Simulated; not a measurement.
# SbSe4Na3, PBE: a self-consistent calculation at fixed positions

Program: an electronic-structure code (development build), plane waves with its own PAW datasets. The cell is strained, with displaced atoms. It was generated, and needn't be a real material. It carries a charge of +1 e.

## Input

Lengths are in Å, energies in eV and positions fractional. Keys for the starting density, mixing and convergence are left out.

```yaml
crystal:
  lattice:
    - [-3.740564, 3.828057, 3.7447]
    - [3.724309, -3.74901, 3.649398]
    - [3.71918, 3.727626, -3.665653]
  atoms:
    - { symbol: Sb, position: [0.983177, 0.9115, 0.019552] }
    - { symbol: Se, position: [0.335076, 0.381185, 0.38417] }
    - { symbol: Se, position: [0.625727, 0.007315, 0.978425] }
    - { symbol: Se, position: [0.00939, 0.036845, 0.633741] }
    - { symbol: Se, position: [0.0144, 0.607789, 0.005925] }
    - { symbol: Na, position: [0.013502, 0.487963, 0.486426] }
    - { symbol: Na, position: [0.523628, 0.983457, 0.475789] }
    - { symbol: Na, position: [0.449595, 0.528167, 0.010165] }
kpoints:
  mp_grid: { grid: [4, 4, 4], shift: [0.0, 0.5, 0.0] }
magnetization:
  spin_polarized: false
scf:
  occupations: { method: fermi_dirac, width: 0.0198 }
  lower_state_search: "off"
hamiltonian:
  pseudopotentials: { kind: paw }
  xc: pbe
total_charge: 1
basis:
  ecutwfc: 420
```

## Result

- Free energy: -32827.5579 eV per cell, -4103.4447 eV per atom (its zero depends on the PAW datasets)
- Energy extrapolated to zero smearing: -32827.5518 eV per cell
- Valence electrons: 105
- k-points at the start of the run: 32
- Spin: not polarised

Electrons near each atom are the smooth valence density's integral over a sphere (radii in Å: Sb 1.40, Se 1.40, Na 1.40). The spheres may overlap, only waves up to 11 Å⁻¹ are summed, and the values aren't ionic charges.

| Atom | Electrons |
|---|---|
| Sb 1 | 13.52 |
| Se 2 | 14.86 |
| Se 3 | 14.86 |
| Se 4 | 14.77 |
| Se 5 | 15.50 |
| Na 6 | 8.24 |
| Na 7 | 8.18 |
| Na 8 | 8.21 |

Long-wave Fourier components of the smooth valence density, as the integral over the cell of the density times exp(-iG·r), in electrons:

| h k l | d, Å | Re | Im |
|---|---|---|---|
| 1 0 0 | 5.340 | 15.6 | -4.89 |
| 1 -1 0 | 5.317 | 7.75 | 9.86 |
| 0 0 1 | 5.287 | 12.3 | -1.35 |
| 1 0 -1 | 5.257 | 13.1 | 3.64 |
| 0 1 0 | 5.234 | 8.95 | 3.36 |
| 0 1 -1 | 5.229 | 6.68 | 6.84 |
| 1 -1 1 | 3.777 | -7.38 | -6.05 |
| 1 -1 -1 | 3.722 | -6.13 | -6.96 |
| 1 1 -1 | 3.696 | -4.14 | 7.69 |
| 2 -1 0 | 3.095 | 2.41 | -34.9 |
| 1 0 1 | 3.079 | -4.28 | 23.0 |
| 2 -1 -1 | 3.064 | -2.87 | -25.4 |
| 2 0 -1 | 3.061 | -0.31 | -18.7 |
| 1 -2 1 | 3.047 | -6.81 | 11.8 |

This state isn't known to be the ground state.
